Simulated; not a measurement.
# V8Ru, PBE: a self-consistent calculation at fixed positions

Program: an electronic-structure code (development build), plane waves with its own PAW datasets. The system is an isolated atom, molecule or cluster in a periodic box.

## Input

Lengths are in Å, energies in eV and positions fractional. Keys for the starting density, mixing and convergence are left out.

```yaml
crystal:
  lattice:
    - [14.137375, 0.0, 0.0]
    - [0.0, 14.137375, 0.0]
    - [0.0, 0.0, 14.137375]
  atoms:
    - { symbol: V, position: [0.397231372, 0.397231372, 0.390878149] }
    - { symbol: V, position: [0.397231372, 0.397231372, 0.609121851] }
    - { symbol: V, position: [0.397231372, 0.602768628, 0.390878149] }
    - { symbol: V, position: [0.397231372, 0.602768628, 0.609121851] }
    - { symbol: V, position: [0.602768628, 0.397231372, 0.390878149] }
    - { symbol: V, position: [0.602768628, 0.397231372, 0.609121851] }
    - { symbol: V, position: [0.602768628, 0.602768628, 0.390878149] }
    - { symbol: V, position: [0.602768628, 0.602768628, 0.609121851] }
    - { symbol: Ru, position: [0.5, 0.5, 0.5] }
kpoints:
  mp_grid: { grid: [1, 1, 1], shift: [0.0, 0.0, 0.0] }
magnetization:
  spin_polarized: false
scf:
  occupations: { method: fermi_dirac }
  lower_state_search: "off"
hamiltonian:
  pseudopotentials: { kind: paw }
  xc: pbe
basis:
  ecutwfc: 420
```

## Result

- Free energy: -29147.0408 eV per cell, -3238.5601 eV per atom (its zero depends on the PAW datasets)
- Energy extrapolated to zero smearing: -29146.4781 eV per cell
- Valence electrons: 120
- k-points at the start of the run: 1
- Spin: not polarised

Electrons near each atom are the smooth valence density's integral over a sphere (radii in Å: V 1.40, Ru 1.40). The spheres may overlap, only waves up to 11 Å⁻¹ are summed, and the values aren't ionic charges.

| Atom | Electrons |
|---|---|
| V 1 | 11.73 |
| V 2 | 11.73 |
| V 3 | 11.73 |
| V 4 | 11.73 |
| V 5 | 11.73 |
| V 6 | 11.73 |
| V 7 | 11.73 |
| V 8 | 11.73 |
| Ru 9 | 15.29 |

Long-wave Fourier components of the smooth valence density, as its integral over the cell times exp(-iG·r), in electrons:

| h k l | d, Å | Re | Im |
|---|---|---|---|
| 0 0 1 | 14.137 | -94.3 | 0.00 |
| 0 1 0 | 14.137 | -96.7 | 0.00 |
| 1 0 0 | 14.137 | -96.7 | 0.00 |
| 0 1 1 | 9.997 | 76.6 | 0.00 |
| 0 1 -1 | 9.997 | 76.6 | 0.00 |
| 1 0 1 | 9.997 | 76.6 | 0.00 |
| 1 0 -1 | 9.997 | 76.6 | 0.00 |
| 1 1 0 | 9.997 | 78.5 | 0.00 |
| 1 -1 0 | 9.997 | 78.5 | 0.00 |
| 1 1 1 | 8.162 | -62.7 | 0.00 |
| 1 1 -1 | 8.162 | -62.7 | 0.00 |
| 1 -1 1 | 8.162 | -62.7 | 0.00 |
| 1 -1 -1 | 8.162 | -62.7 | 0.00 |
| 0 0 2 | 7.069 | 34.1 | 0.00 |

This state isn't known to be the ground state.
